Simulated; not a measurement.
# HoGa3Na2Br2, PBE: a self-consistent calculation at fixed positions

Program: an electronic-structure code (development build), plane waves with its own PAW datasets. The cell is a stack of two films. It was generated, and needn't be a real material.

## Input

Lengths are in Å, energies in eV and positions fractional. Keys for the starting density, mixing and convergence are left out.

```yaml
crystal:
  lattice:
    - [4.221103, 0.012327, -0.006105]
    - [0.012327, 4.262913, -0.019093]
    - [-0.016062, -0.050236, 11.209408]
  atoms:
    - { symbol: Ho, position: [0.56137, 0.118268, 0.282989] }
    - { symbol: Ga, position: [0.988292, 0.182264, 0.09957] }
    - { symbol: Ga, position: [0.96411, 0.554719, 0.249116] }
    - { symbol: Ga, position: [0.476312, 0.655127, 0.114047] }
    - { symbol: Na, position: [0.314342, 0.610458, 0.550879] }
    - { symbol: Na, position: [0.946327, 0.946553, 0.847266] }
    - { symbol: Br, position: [0.789509, 0.034592, 0.577188] }
    - { symbol: Br, position: [0.361989, 0.625777, 0.85221] }
kpoints:
  mp_grid: { grid: [4, 4, 2], shift: [0.5, 0.5, 0.5] }
magnetization:
  spin_polarized: false
scf:
  occupations: { method: fermi_dirac }
  lower_state_search: "off"
hamiltonian:
  pseudopotentials: { kind: paw }
  xc: pbe
basis:
  ecutwfc: 420
```

## Result

- Free energy: -31209.2509 eV per cell, -3901.1564 eV per atom (its zero depends on the PAW datasets)
- Energy extrapolated to zero smearing: -31208.9164 eV per cell
- Valence electrons: 92
- k-points at the start of the run: 16
- Spin: not polarised

Electrons near each atom are the smooth valence density's integral over a sphere (radii in Å: Ho 1.40, Ga 1.40, Na 1.40, Br 1.40). The spheres may overlap, only waves up to 11 Å⁻¹ are summed, and the values aren't ionic charges.

| Atom | Electrons |
|---|---|
| Ho 1 | 19.14 |
| Ga 2 | 12.09 |
| Ga 3 | 12.35 |
| Ga 4 | 11.99 |
| Na 5 | 8.23 |
| Na 6 | 8.56 |
| Br 7 | 6.11 |
| Br 8 | 6.17 |

Long-wave Fourier components of the smooth valence density, as its integral over the cell times exp(-iG·r), in electrons:

| h k l | d, Å | Re | Im |
|---|---|---|---|
| 0 0 1 | 11.209 | 10.5 | -29.8 |
| 0 0 2 | 5.604 | -17.8 | -11.7 |
| 0 1 0 | 4.263 | 3.12 | 1.11 |
| 1 0 0 | 4.221 | -2.37 | 4.38 |
| 0 1 -1 | 3.996 | 13.0 | -2.51 |
| 0 1 1 | 3.973 | -11.9 | 3.57 |
| 1 0 -1 | 3.954 | -0.73 | -7.59 |
| 1 0 1 | 3.946 | 16.2 | 8.24 |
| 0 0 3 | 3.736 | -15.1 | 18.0 |
| 0 1 -2 | 3.408 | -4.94 | -4.19 |
| 0 1 2 | 3.378 | -3.11 | 15.8 |
| 1 0 -2 | 3.376 | 4.97 | -10.2 |
| 1 0 2 | 3.367 | -1.94 | -10.6 |
| 1 1 0 | 3.008 | 11.0 | 8.67 |

This state isn't known to be the ground state.
